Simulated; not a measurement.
# Ce3Tl, PBE: a self-consistent calculation at fixed positions

Program: an electronic-structure code (development build), plane waves with its own PAW datasets. The cell matches entry 1524611 of the Crystallography Open Database, at 1.012 times its volume per atom.

## Input

Lengths are in Å, energies in eV and positions fractional. Keys for the starting density, mixing and convergence are left out.

```yaml
crystal:
  lattice:
    - [5.03184073, 0.0, 0.0]
    - [0.0, 5.03184073, 0.0]
    - [0.0, 0.0, 5.03184073]
  atoms:
    - { symbol: Ce, position: [0.0, 0.5, 0.5] }
    - { symbol: Ce, position: [0.5, 0.0, 0.5] }
    - { symbol: Ce, position: [0.5, 0.5, 0.0] }
    - { symbol: Tl, position: [0.0, 0.0, 0.0] }
kpoints:
  mp_grid: { grid: [4, 4, 4], shift: [0.5, 0.5, 0.5] }
magnetization:
  spin_polarized: true
scf:
  occupations: { method: fermi_dirac }
hamiltonian:
  pseudopotentials: { kind: paw }
  xc: pbe
basis:
  ecutwfc: 420
```

## Result

- Free energy: -31171.5329 eV per cell, -7792.8832 eV per atom (its zero depends on the PAW datasets)
- Energy extrapolated to zero smearing: -31171.2864 eV per cell
- Valence electrons: 49
- k-points at the start of the run: 4
- Spin: collinear
- Total spin moment of the cell: about 3.7 μB

Electrons near each atom are the smooth valence density's integral over a sphere (radii in Å: Ce 1.40, Tl 1.40). The spheres may overlap, only waves up to 11 Å⁻¹ are summed, and the values aren't ionic charges. The spin moments are the program's own, from other spheres that don't overlap.

| Atom | Electrons | Spin moment, μB |
|---|---|---|
| Ce 1 | 9.38 | 1.08 |
| Ce 2 | 9.38 | 1.08 |
| Ce 3 | 9.38 | 1.08 |
| Tl 4 | 11.36 | -0.03 |

Long-wave Fourier components of the smooth valence density, as its integral over the cell times exp(-iG·r), in electrons:

| h k l | d, Å | Re | Im |
|---|---|---|---|
| 0 0 1 | 5.032 | 1.95 | 0.00 |
| 0 1 0 | 5.032 | 1.95 | 0.00 |
| 1 0 0 | 5.032 | 1.95 | 0.00 |
| 0 1 1 | 3.558 | 2.38 | 0.00 |
| 0 1 -1 | 3.558 | 2.38 | 0.00 |
| 1 0 1 | 3.558 | 2.38 | 0.00 |
| 1 0 -1 | 3.558 | 2.38 | 0.00 |
| 1 1 0 | 3.558 | 2.38 | 0.00 |
| 1 -1 0 | 3.558 | 2.38 | 0.00 |
| 1 1 1 | 2.905 | 19.5 | 0.00 |
| 1 1 -1 | 2.905 | 19.5 | 0.00 |
| 1 -1 1 | 2.905 | 19.5 | 0.00 |
| 1 -1 -1 | 2.905 | 19.5 | 0.00 |
| 0 0 2 | 2.516 | 15.1 | 0.00 |

This state isn't known to be the ground state. An open f shell has many self-consistent states, and a run often ends in a higher one.
